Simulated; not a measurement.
# F5Br2, a composed functional: a self-consistent calculation at fixed positions

Program: an electronic-structure code (development build), plane waves with its own PAW datasets. The cell is a crystal's, with a point defect. It was generated, and needn't be a real material.

## Input

Lengths are in Å, energies in eV and positions fractional. Keys for the starting density, mixing and convergence are left out.

```yaml
crystal:
  lattice:
    - [2.647826, 3.658314, 0.052975]
    - [2.687184, -3.68695, -0.129073]
    - [0.09484, -0.165077, -6.618887]
  atoms:
    - { symbol: F, position: [0.137494, 0.930173, 0.02259] }
    - { symbol: F, position: [0.873722, 0.157727, 0.50315] }
    - { symbol: F, position: [0.558803, 0.435467, 0.776689] }
    - { symbol: F, position: [0.2777, 0.787738, 0.714529] }
    - { symbol: F, position: [0.811715, 0.260435, 0.205045] }
    - { symbol: Br, position: [0.353017, 0.616465, 0.936981] }
    - { symbol: Br, position: [0.646811, 0.342334, 0.447505] }
kpoints:
  mp_grid: { grid: [4, 4, 3], shift: [0.0, 0.5, 0.0] }
magnetization:
  spin_polarized: false
scf:
  occupations: { method: fermi_dirac }
  lower_state_search: "off"
hamiltonian:
  pseudopotentials: { kind: paw }
  xc: { exchange: r2scan, correlation: pbe }
basis:
  ecutwfc: 500
```

## Result

- Free energy: -9620.8783 eV per cell, -1374.4112 eV per atom (its zero depends on the PAW datasets)
- Energy extrapolated to zero smearing: -9620.8153 eV per cell
- Valence electrons: 49
- k-points at the start of the run: 24
- Spin: not polarised

Electrons near each atom are the smooth valence density's integral over a sphere (radii in Å: F 0.96, Br 1.40). The spheres may overlap, only waves up to 11 Å⁻¹ are summed, and the values aren't ionic charges.

| Atom | Electrons |
|---|---|
| F 1 | 6.63 |
| F 2 | 6.94 |
| F 3 | 6.73 |
| F 4 | 6.76 |
| F 5 | 6.70 |
| Br 6 | 6.77 |
| Br 7 | 7.53 |

Long-wave Fourier components of the smooth valence density, as its integral over the cell times exp(-iG·r), in electrons:

| h k l | d, Å | Re | Im |
|---|---|---|---|
| 0 0 1 | 6.611 | 1.47 | 6.08 |
| 0 1 0 | 4.334 | -0.88 | -5.95 |
| 1 0 0 | 4.295 | -1.01 | 1.71 |
| 0 1 1 | 3.715 | -10.1 | 4.36 |
| 1 -1 0 | 3.669 | -8.32 | -2.78 |
| 1 0 -1 | 3.612 | -10.2 | -1.43 |
| 1 0 1 | 3.591 | 9.80 | -19.6 |
| 0 1 -1 | 3.541 | 10.5 | 13.4 |
| 0 0 2 | 3.305 | 0.55 | -1.48 |
| 1 -1 -1 | 3.278 | 0.77 | -9.08 |
| 1 -1 1 | 3.143 | 6.60 | -1.86 |
| 0 1 2 | 2.697 | 9.44 | -5.82 |
| 1 1 0 | 2.667 | 27.3 | -6.68 |
| 1 0 -2 | 2.627 | 9.32 | 3.59 |

This state isn't known to be the ground state.
